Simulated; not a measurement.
# Lu4Ru4B8, PBE: a self-consistent calculation at fixed positions

Program: an electronic-structure code (development build), plane waves with its own PAW datasets. The cell matches entry 1510751 of the Crystallography Open Database, at 0.971 times its volume per atom.

## Input

Lengths are in Å, energies in eV and positions fractional. Keys for the starting density, mixing and convergence are left out.

```yaml
crystal:
  lattice:
    - [5.752871, 0.0, 0.0]
    - [0.0, 5.178475, 0.0]
    - [0.0, 0.0, 6.223281]
  atoms:
    - { symbol: Lu, position: [0.0105, 0.25, 0.1648] }
    - { symbol: Lu, position: [0.4895, 0.75, 0.6648] }
    - { symbol: Lu, position: [0.5105, 0.25, 0.3352] }
    - { symbol: Lu, position: [0.9895, 0.75, 0.8352] }
    - { symbol: Ru, position: [0.1816, 0.25, 0.6824] }
    - { symbol: Ru, position: [0.3184, 0.75, 0.1824] }
    - { symbol: Ru, position: [0.6816, 0.25, 0.8176] }
    - { symbol: Ru, position: [0.8184, 0.75, 0.3176] }
    - { symbol: B, position: [0.358, 0.084, 0.964] }
    - { symbol: B, position: [0.142, 0.916, 0.464] }
    - { symbol: B, position: [0.858, 0.416, 0.536] }
    - { symbol: B, position: [0.642, 0.584, 0.036] }
    - { symbol: B, position: [0.642, 0.916, 0.036] }
    - { symbol: B, position: [0.858, 0.084, 0.536] }
    - { symbol: B, position: [0.142, 0.584, 0.464] }
    - { symbol: B, position: [0.358, 0.416, 0.964] }
kpoints:
  mp_grid: { grid: [3, 4, 3], shift: [0.5, 0.5, 0.5] }
magnetization:
  spin_polarized: false
scf:
  occupations: { method: fermi_dirac }
  lower_state_search: "off"
hamiltonian:
  pseudopotentials: { kind: paw }
  xc: pbe
basis:
  ecutwfc: 420
```

## Result

- Free energy: -83701.9184 eV per cell, -5231.3699 eV per atom (its zero depends on the PAW datasets)
- Energy extrapolated to zero smearing: -83701.7771 eV per cell
- Valence electrons: 188
- k-points at the start of the run: 8
- Spin: not polarised

Electrons near each atom are the smooth valence density's integral over a sphere (radii in Å: Lu 1.40, Ru 1.40, B 1.15). The spheres may overlap, only waves up to 11 Å⁻¹ are summed, and the values aren't ionic charges.

| Atom | Electrons |
|---|---|
| Lu 1 | 23.21 |
| Lu 2 | 23.21 |
| Lu 3 | 23.21 |
| Lu 4 | 23.21 |
| Ru 5 | 15.59 |
| Ru 6 | 15.59 |
| Ru 7 | 15.59 |
| Ru 8 | 15.59 |
| B 9 | 3.27 |
| B 10 | 3.27 |
| B 11 | 3.27 |
| B 12 | 3.27 |
| B 13 | 3.27 |
| B 14 | 3.27 |
| B 15 | 3.27 |
| B 16 | 3.27 |

Long-wave Fourier components of the smooth valence density, as its integral over the cell times exp(-iG·r), in electrons:

| h k l | d, Å | Re | Im |
|---|---|---|---|
| 1 0 1 | 4.224 | 22.9 | 0.00 |
| 1 0 -1 | 4.224 | 22.9 | 0.00 |
| 0 1 1 | 3.981 | -23.1 | 0.00 |
| 0 1 -1 | 3.981 | 23.1 | 0.00 |
| 1 1 1 | 3.273 | 8.21 | 0.00 |
| 1 1 -1 | 3.273 | 8.21 | 0.00 |
| 1 -1 1 | 3.273 | -8.21 | 0.00 |
| 1 -1 -1 | 3.273 | -8.21 | 0.00 |
| 0 0 2 | 3.112 | -49.4 | 0.00 |
| 2 0 0 | 2.876 | 39.8 | 0.00 |
| 1 0 2 | 2.737 | -24.7 | 0.00 |
| 1 0 -2 | 2.737 | 24.7 | 0.00 |
| 2 0 1 | 2.611 | 14.2 | 0.00 |
| 2 0 -1 | 2.611 | -14.2 | 0.00 |

This state isn't known to be the ground state.
